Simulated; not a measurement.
# ZnAl15N16, r2SCAN: a self-consistent calculation at fixed positions

Program: an electronic-structure code (development build), plane waves with its own PAW datasets. The cell is a crystal's, with a point defect. It was generated, and needn't be a real material.

## Input

Lengths are in Å, energies in eV and positions fractional. Keys for the starting density, mixing and convergence are left out.

```yaml
crystal:
  lattice:
    - [-4.37875457, 4.37875457, 4.37875457]
    - [4.37875457, -4.37875457, 4.37875457]
    - [4.37875457, 4.37875457, -4.37875457]
  atoms:
    - { symbol: Zn, position: [0.0, 0.0, 0.0] }
    - { symbol: Al, position: [0.0, 0.25, 0.75] }
    - { symbol: Al, position: [0.0, 0.5, 0.5] }
    - { symbol: Al, position: [0.0, 0.75, 0.25] }
    - { symbol: Al, position: [0.25, 0.0, 0.75] }
    - { symbol: Al, position: [0.25, 0.25, 0.5] }
    - { symbol: Al, position: [0.25, 0.5, 0.25] }
    - { symbol: Al, position: [0.25, 0.75, 0.0] }
    - { symbol: Al, position: [0.5, 0.0, 0.5] }
    - { symbol: Al, position: [0.5, 0.25, 0.25] }
    - { symbol: Al, position: [0.5, 0.5, 0.0] }
    - { symbol: Al, position: [0.5, 0.75, 0.75] }
    - { symbol: Al, position: [0.75, 0.0, 0.25] }
    - { symbol: Al, position: [0.75, 0.25, 0.0] }
    - { symbol: Al, position: [0.75, 0.5, 0.75] }
    - { symbol: Al, position: [0.75, 0.75, 0.5] }
    - { symbol: "N", position: [0.260081004, 0.260081004, 0.260081004], spin: 0.25 }
    - { symbol: "N", position: [0.25, 0.5, 0.0] }
    - { symbol: "N", position: [0.25, 0.75, 0.75] }
    - { symbol: "N", position: [0.25, 0.0, 0.5] }
    - { symbol: "N", position: [0.5, 0.25, 0.0] }
    - { symbol: "N", position: [0.5, 0.5, 0.75] }
    - { symbol: "N", position: [0.5, 0.75, 0.5] }
    - { symbol: "N", position: [0.5, 0.0, 0.25] }
    - { symbol: "N", position: [0.75, 0.25, 0.75] }
    - { symbol: "N", position: [0.75, 0.5, 0.5] }
    - { symbol: "N", position: [0.75, 0.75, 0.25] }
    - { symbol: "N", position: [0.739918996, 0.0, 0.0], spin: 0.25 }
    - { symbol: "N", position: [0.0, 0.25, 0.5] }
    - { symbol: "N", position: [0.0, 0.5, 0.25] }
    - { symbol: "N", position: [0.0, 0.739918996, 0.0], spin: 0.25 }
    - { symbol: "N", position: [0.0, 0.0, 0.739918996], spin: 0.25 }
kpoints:
  mp_grid: { grid: [3, 3, 3], shift: [0.0, 0.0, 0.0] }
magnetization:
  spin_polarized: true
scf:
  occupations: { method: fermi_dirac, width: 0.014 }
hamiltonian:
  pseudopotentials: { kind: paw }
  xc: r2scan
basis:
  ecutwfc: 500
```

## Result

- Free energy: -17635.3985 eV per cell, -551.1062 eV per atom (its zero depends on the PAW datasets)
- Energy extrapolated to zero smearing: -17635.3929 eV per cell
- Valence electrons: 137
- k-points at the start of the run: 4
- Spin: collinear
- Total spin moment of the cell: about 1.0 μB

Electrons near each atom are the smooth valence density's integral over a sphere (radii in Å: Zn 1.40, Al 1.40, N 1.02). The spheres may overlap, only waves up to 11 Å⁻¹ are summed, and the values aren't ionic charges. The spin moments are the program's own, from other spheres that don't overlap.

| Atom | Electrons | Spin moment, μB |
|---|---|---|
| Zn 1 | 12.12 | 0.08 |
| Al 2 | 3.45 | 0.00 |
| Al 3 | 3.40 | 0.00 |
| Al 4 | 3.45 | 0.00 |
| Al 5 | 3.45 | 0.00 |
| Al 6 | 3.45 | 0.00 |
| Al 7 | 3.45 | 0.00 |
| Al 8 | 3.45 | 0.00 |
| Al 9 | 3.40 | 0.00 |
| Al 10 | 3.45 | 0.00 |
| Al 11 | 3.40 | 0.00 |
| Al 12 | 3.45 | 0.00 |
| Al 13 | 3.45 | 0.00 |
| Al 14 | 3.45 | 0.00 |
| Al 15 | 3.45 | 0.00 |
| Al 16 | 3.45 | 0.00 |
| N 17 | 5.15 | 0.12 |
| N 18 | 5.20 | 0.02 |
| N 19 | 5.20 | 0.02 |
| N 20 | 5.20 | 0.02 |
| N 21 | 5.20 | 0.02 |
| N 22 | 5.20 | 0.02 |
| N 23 | 5.20 | 0.02 |
| N 24 | 5.20 | 0.02 |
| N 25 | 5.20 | 0.02 |
| N 26 | 5.20 | 0.02 |
| N 27 | 5.20 | 0.02 |
| N 28 | 5.15 | 0.12 |
| N 29 | 5.20 | 0.02 |
| N 30 | 5.20 | 0.02 |
| N 31 | 5.15 | 0.12 |
| N 32 | 5.15 | 0.12 |

Long-wave Fourier components of the smooth valence density, as its integral over the cell times exp(-iG·r), in electrons:

| h k l | d, Å | Re | Im |
|---|---|---|---|
| 0 0 1 | 6.192 | 8.22 | 0.00 |
| 0 1 0 | 6.192 | 8.22 | 0.00 |
| 0 1 -1 | 6.192 | 8.22 | 0.00 |
| 1 0 0 | 6.192 | 8.22 | 0.00 |
| 1 0 -1 | 6.192 | 8.22 | 0.00 |
| 1 -1 0 | 6.192 | 8.22 | 0.00 |
| 1 1 -1 | 4.379 | 7.45 | 0.00 |
| 1 -1 1 | 4.379 | 7.45 | 0.00 |
| 1 -1 -1 | 4.379 | 7.45 | 0.00 |
| 0 1 1 | 3.575 | 7.81 | 0.47 |
| 0 1 -2 | 3.575 | 7.81 | 0.47 |
| 0 2 -1 | 3.575 | 7.81 | -0.47 |
| 1 0 1 | 3.575 | 7.81 | 0.47 |
| 1 0 -2 | 3.575 | 7.81 | 0.47 |

This state isn't known to be the ground state.
